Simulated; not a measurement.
# Te10Ti2, PBE: a self-consistent calculation at fixed positions

Program: an electronic-structure code (development build), plane waves with its own PAW datasets. The cell is a known structure type with other elements put in, then strained and with its atoms displaced. It was generated, and needn't be a real material.

## Input

Lengths are in Å, energies in eV and positions fractional. Keys for the starting density, mixing and convergence are left out.

```yaml
crystal:
  lattice:
    - [3.955372, -0.027165, -0.018595]
    - [2.027214, -7.456209, 0.004618]
    - [0.06424, 0.026367, -14.219954]
  atoms:
    - { symbol: Te, position: [0.64809, 0.67892, 0.752877] }
    - { symbol: Te, position: [0.321771, 0.338451, 0.247845] }
    - { symbol: Te, position: [0.233218, 0.572042, 0.563503] }
    - { symbol: Te, position: [0.819905, 0.427348, 0.074698] }
    - { symbol: Te, position: [0.769377, 0.42647, 0.42856] }
    - { symbol: Te, position: [0.202056, 0.579173, 0.938996] }
    - { symbol: Ti, position: [0.271165, 0.368603, 0.746515] }
    - { symbol: Ti, position: [0.708481, 0.62156, 0.252888] }
    - { symbol: Te, position: [0.940577, 0.153379, 0.853847] }
    - { symbol: Te, position: [0.059192, 0.890183, 0.339049] }
    - { symbol: Te, position: [0.089771, 0.838376, 0.150797] }
    - { symbol: Te, position: [0.879683, 0.140806, 0.645587] }
kpoints:
  mp_grid: { grid: [5, 3, 2], shift: [0.0, 0.0, 0.0] }
magnetization:
  spin_polarized: false
scf:
  occupations: { method: fermi_dirac }
  lower_state_search: "off"
hamiltonian:
  pseudopotentials: { kind: paw }
  xc: pbe
basis:
  ecutwfc: 420
```

## Result

- Free energy: -74802.5296 eV per cell, -6233.5441 eV per atom (its zero depends on the PAW datasets)
- Energy extrapolated to zero smearing: -74802.4825 eV per cell
- Valence electrons: 184
- k-points at the start of the run: 16
- Spin: not polarised

Electrons near each atom are the smooth valence density's integral over a sphere (radii in Å: Te 1.40, Ti 1.40). The spheres may overlap, only waves up to 11 Å⁻¹ are summed, and the values aren't ionic charges.

| Atom | Electrons |
|---|---|
| Te 1 | 13.99 |
| Te 2 | 14.07 |
| Te 3 | 13.98 |
| Te 4 | 14.00 |
| Te 5 | 14.01 |
| Te 6 | 13.97 |
| Ti 7 | 10.58 |
| Ti 8 | 10.69 |
| Te 9 | 13.99 |
| Te 10 | 14.05 |
| Te 11 | 14.07 |
| Te 12 | 13.99 |

Long-wave Fourier components of the smooth valence density, as its integral over the cell times exp(-iG·r), in electrons:

| h k l | d, Å | Re | Im |
|---|---|---|---|
| 0 0 1 | 14.219 | 0.75 | -3.04 |
| 0 1 0 | 7.442 | -44.3 | -0.84 |
| 0 0 2 | 7.110 | -30.7 | -1.33 |
| 0 1 -1 | 6.604 | -16.7 | 0.94 |
| 0 1 1 | 6.583 | 13.5 | 4.28 |
| 0 1 -2 | 5.151 | -16.9 | -3.06 |
| 0 1 2 | 5.131 | -12.9 | 1.91 |
| 0 0 3 | 4.740 | 0.20 | 3.09 |
| 0 1 -3 | 4.005 | 5.04 | -3.48 |
| 0 1 3 | 3.991 | 2.47 | 1.34 |
| 1 1 0 | 3.835 | 30.2 | -0.91 |
| 1 0 0 | 3.810 | 34.0 | -0.16 |
| 0 2 0 | 3.721 | 5.11 | 0.44 |
| 1 1 1 | 3.710 | -4.83 | -2.86 |

This state isn't known to be the ground state.
